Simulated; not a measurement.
# CaTiO3, r2SCAN: a self-consistent calculation at fixed positions

Program: an electronic-structure code (development build), plane waves with its own PAW datasets. The cell is strained, with displaced atoms. It was generated, and needn't be a real material.

## Input

Lengths are in Å, energies in eV and positions fractional. Keys for the starting density, mixing and convergence are left out.

```yaml
crystal:
  lattice:
    - [2.677785, 2.687884, -0.016719]
    - [2.659551, -2.669866, -0.004466]
    - [0.015092, 0.008624, -3.822282]
  atoms:
    - { symbol: Ca, position: [0.512242, 0.489191, 0.003347] }
    - { symbol: Ti, position: [0.005353, 0.017305, 0.505594] }
    - { symbol: O, position: [0.985489, 0.0173, 0.015674] }
    - { symbol: O, position: [0.490137, 0.9783, 0.490979] }
    - { symbol: O, position: [0.034938, 0.495415, 0.513498] }
kpoints:
  mp_grid: { grid: [5, 5, 5], shift: [0.0, 0.0, 0.5] }
magnetization:
  spin_polarized: false
scf:
  occupations: { method: fermi_dirac }
hamiltonian:
  pseudopotentials: { kind: paw }
  xc: r2scan
basis:
  ecutwfc: 500
```

## Result

- Free energy: -6040.6935 eV per cell, -1208.1387 eV per atom (its zero depends on the PAW datasets)
- Energy extrapolated to zero smearing: -6040.6935 eV per cell
- Valence electrons: 40
- k-points at the start of the run: 63
- Spin: not polarised

Electrons near each atom are the smooth valence density's integral over a sphere (radii in Å: Ca 1.40, Ti 1.40, O 0.95). The spheres may overlap, only waves up to 11 Å⁻¹ are summed, and the values aren't ionic charges.

| Atom | Electrons |
|---|---|
| Ca 1 | 8.38 |
| Ti 2 | 12.65 |
| O 3 | 5.82 |
| O 4 | 5.82 |
| O 5 | 5.84 |

Long-wave Fourier components of the smooth valence density, as the integral over the cell of the density times exp(-iG·r), in electrons:

| h k l | d, Å | Re | Im |
|---|---|---|---|
| 0 0 1 | 3.822 | -6.88 | -0.21 |
| 1 0 0 | 3.794 | 6.75 | -0.74 |
| 0 1 0 | 3.768 | 6.75 | -1.38 |
| 1 0 1 | 2.705 | -7.22 | 2.70 |
| 0 1 1 | 2.687 | -7.32 | -1.21 |
| 1 0 -1 | 2.681 | -7.39 | 1.67 |
| 0 1 -1 | 2.680 | -7.34 | 0.15 |
| 1 -1 0 | 2.679 | 7.34 | 1.96 |
| 1 1 0 | 2.669 | 7.42 | -1.09 |
| 1 -1 1 | 2.198 | 8.86 | -1.74 |
| 1 1 1 | 2.196 | 8.94 | 0.37 |
| 1 -1 -1 | 2.189 | 8.85 | -1.08 |
| 1 1 -1 | 2.180 | 8.99 | 1.04 |
| 0 0 2 | 1.911 | 16.3 | -1.19 |

This state isn't known to be the ground state.
